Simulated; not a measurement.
# Rb2I6Al2, PBE with spin-orbit coupling: a self-consistent calculation at fixed positions

Program: an electronic-structure code (development build), plane waves with its own PAW datasets. The cell is a known structure type with other elements put in, at an estimated volume. It was generated, and needn't be a real material.

## Input

Lengths are in Å, energies in eV and positions fractional. Keys for the starting density, mixing and convergence are left out.

```yaml
crystal:
  lattice:
    - [4.113581, 7.124931, 0.0]
    - [-4.113581, 7.124931, 0.0]
    - [0.0, 0.0, 6.860019]
  atoms:
    - { symbol: Rb, position: [0.3333, 0.3334, 0.25] }
    - { symbol: Rb, position: [0.6666, 0.6667, 0.75] }
    - { symbol: I, position: [0.169, 0.662, 0.75] }
    - { symbol: I, position: [0.338, 0.831, 0.25] }
    - { symbol: I, position: [0.169, 0.169, 0.75] }
    - { symbol: I, position: [0.831, 0.338, 0.25] }
    - { symbol: I, position: [0.662, 0.169, 0.75] }
    - { symbol: I, position: [0.831, 0.831, 0.25] }
    - { symbol: Al, position: [0.0, 0.0, 0.0] }
    - { symbol: Al, position: [0.0, 0.0, 0.5] }
kpoints:
  mp_grid: { grid: [3, 3, 3], shift: [0.0, 0.0, 0.0] }
magnetization:
  noncollinear: true
  spin_orbit: true
scf:
  occupations: { method: fermi_dirac }
hamiltonian:
  pseudopotentials: { kind: paw_fr }
  xc: pbe
basis:
  ecutwfc: 420
```

## Result

- Free energy: -52714.6937 eV per cell, -5271.4694 eV per atom (its zero depends on the PAW datasets)
- Energy extrapolated to zero smearing: -52714.6625 eV per cell
- Valence electrons: 126
- k-points at the start of the run: 8
- Spin: spinor wavefunctions, with every site's spin moment under 0.01 μB

Electrons near each atom are the smooth valence density's integral over a sphere (radii in Å: Rb 1.40, I 1.40, Al 1.40). The spheres may overlap, only waves up to 11 Å⁻¹ are summed, and the values aren't ionic charges.

| Atom | Electrons |
|---|---|
| Rb 1 | 7.42 |
| Rb 2 | 7.42 |
| I 3 | 15.09 |
| I 4 | 15.09 |
| I 5 | 15.09 |
| I 6 | 15.09 |
| I 7 | 15.09 |
| I 8 | 15.09 |
| Al 9 | 1.76 |
| Al 10 | 1.76 |

Long-wave Fourier components of the smooth valence density, as its integral over the cell times exp(-iG·r), in electrons:

| h k l | d, Å | Re | Im |
|---|---|---|---|
| 0 1 0 | 7.125 | 10.6 | 0.00 |
| 1 0 0 | 7.125 | 10.6 | 0.00 |
| 1 1 0 | 7.125 | 10.6 | 0.00 |
| 0 1 1 | 4.942 | 13.6 | 0.00 |
| 0 1 -1 | 4.942 | -13.6 | 0.00 |
| 1 0 1 | 4.942 | 13.6 | 0.00 |
| 1 0 -1 | 4.942 | -13.6 | 0.00 |
| 1 1 1 | 4.942 | -13.6 | 0.00 |
| 1 1 -1 | 4.942 | 13.6 | 0.00 |
| 1 -1 0 | 4.114 | -11.8 | 0.01 |
| 1 2 0 | 4.114 | -11.8 | 0.00 |
| 2 1 0 | 4.114 | -11.8 | 0.00 |
| 0 2 0 | 3.562 | -38.0 | 0.00 |
| 2 0 0 | 3.562 | -38.0 | 0.00 |

This state isn't known to be the ground state.
